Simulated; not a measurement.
# Ti4Ni12, PBE: a self-consistent calculation at fixed positions

Program: an electronic-structure code (development build), plane waves with its own PAW datasets. The cell is a slab in vacuum. It was generated, and needn't be a real material.

## Input

Lengths are in Å, energies in eV and positions fractional. Keys for the starting density, mixing and convergence are left out.

```yaml
crystal:
  lattice:
    - [5.078139, 0.0, 0.0]
    - [0.130291, 8.352311, 0.0]
    - [0.0, 0.0, 15.771819]
  atoms:
    - { symbol: Ti, position: [0.873639, 0.996561, 0.069321], spin: 1.0 }
    - { symbol: Ti, position: [0.869031, 0.501568, 0.073865], spin: 1.0 }
    - { symbol: Ti, position: [0.381844, 0.254394, 0.166161], spin: 1.0 }
    - { symbol: Ti, position: [0.883296, 0.754057, 0.257712], spin: 1.0 }
    - { symbol: Ni, position: [0.626678, 0.002265, 0.207806], spin: -2.0 }
    - { symbol: Ni, position: [0.123049, 0.498298, 0.211099], spin: -2.0 }
    - { symbol: Ni, position: [0.389189, 0.999615, 0.072764], spin: -2.0 }
    - { symbol: Ni, position: [0.639447, 0.497957, 0.212814], spin: -2.0 }
    - { symbol: Ni, position: [0.115846, 0.996838, 0.214598], spin: -2.0 }
    - { symbol: Ni, position: [0.367231, 0.501304, 0.066244], spin: -2.0 }
    - { symbol: Ni, position: [0.623241, 0.247905, 0.027989], spin: -2.0 }
    - { symbol: Ni, position: [0.622938, 0.758475, 0.111566], spin: -2.0 }
    - { symbol: Ni, position: [0.871509, 0.252102, 0.163502], spin: -2.0 }
    - { symbol: Ni, position: [0.112443, 0.752334, 0.118671], spin: -2.0 }
    - { symbol: Ni, position: [0.13376, 0.254353, 0.024604], spin: -2.0 }
    - { symbol: Ni, position: [0.385012, 0.747471, 0.258266], spin: -2.0 }
kpoints:
  mp_grid: { grid: [4, 2, 1], shift: [0.5, 0.5, 0.0] }
magnetization:
  spin_polarized: true
scf:
  occupations: { method: gaussian, width: 0.1014 }
hamiltonian:
  pseudopotentials: { kind: paw }
  xc: pbe
basis:
  ecutwfc: 420
```

## Result

- Free energy: -80070.3222 eV per cell, -5004.3951 eV per atom (its zero depends on the PAW datasets)
- Energy extrapolated to zero smearing: -80070.2626 eV per cell
- Valence electrons: 264
- k-points at the start of the run: 4
- Spin: collinear, with every site's spin moment under 0.01 μB

Electrons near each atom are the smooth valence density's integral over a sphere (radii in Å: Ti 1.40, Ni 1.38). The spheres may overlap, only waves up to 11 Å⁻¹ are summed, and the values aren't ionic charges.

| Atom | Electrons |
|---|---|
| Ti 1 | 11.08 |
| Ti 2 | 11.10 |
| Ti 3 | 11.12 |
| Ti 4 | 10.98 |
| Ni 5 | 17.77 |
| Ni 6 | 17.75 |
| Ni 7 | 17.75 |
| Ni 8 | 17.71 |
| Ni 9 | 17.70 |
| Ni 10 | 17.66 |
| Ni 11 | 17.69 |
| Ni 12 | 17.78 |
| Ni 13 | 17.86 |
| Ni 14 | 17.81 |
| Ni 15 | 17.62 |
| Ni 16 | 17.57 |

Long-wave Fourier components of the smooth valence density, as its integral over the cell times exp(-iG·r), in electrons:

| h k l | d, Å | Re | Im |
|---|---|---|---|
| 0 0 1 | 15.772 | 146 | -179 |
| 0 1 0 | 8.352 | 0.38 | 0.09 |
| 0 0 2 | 7.886 | -29.9 | -143 |
| 0 1 1 | 7.381 | 21.0 | -23.9 |
| 0 1 -1 | 7.381 | -20.3 | -22.7 |
| 0 1 2 | 5.734 | -4.03 | -41.8 |
| 0 1 -2 | 5.734 | 3.57 | -39.1 |
| 0 0 3 | 5.257 | -42.6 | -19.6 |
| 1 0 0 | 5.077 | -8.89 | -5.42 |
| 1 0 1 | 4.833 | -8.01 | -0.73 |
| 1 0 -1 | 4.833 | -5.91 | -6.67 |
| 0 1 3 | 4.449 | -16.1 | -17.9 |
| 0 1 -3 | 4.449 | 12.7 | -14.9 |
| 1 1 0 | 4.369 | 6.04 | -4.84 |

This state isn't known to be the ground state.
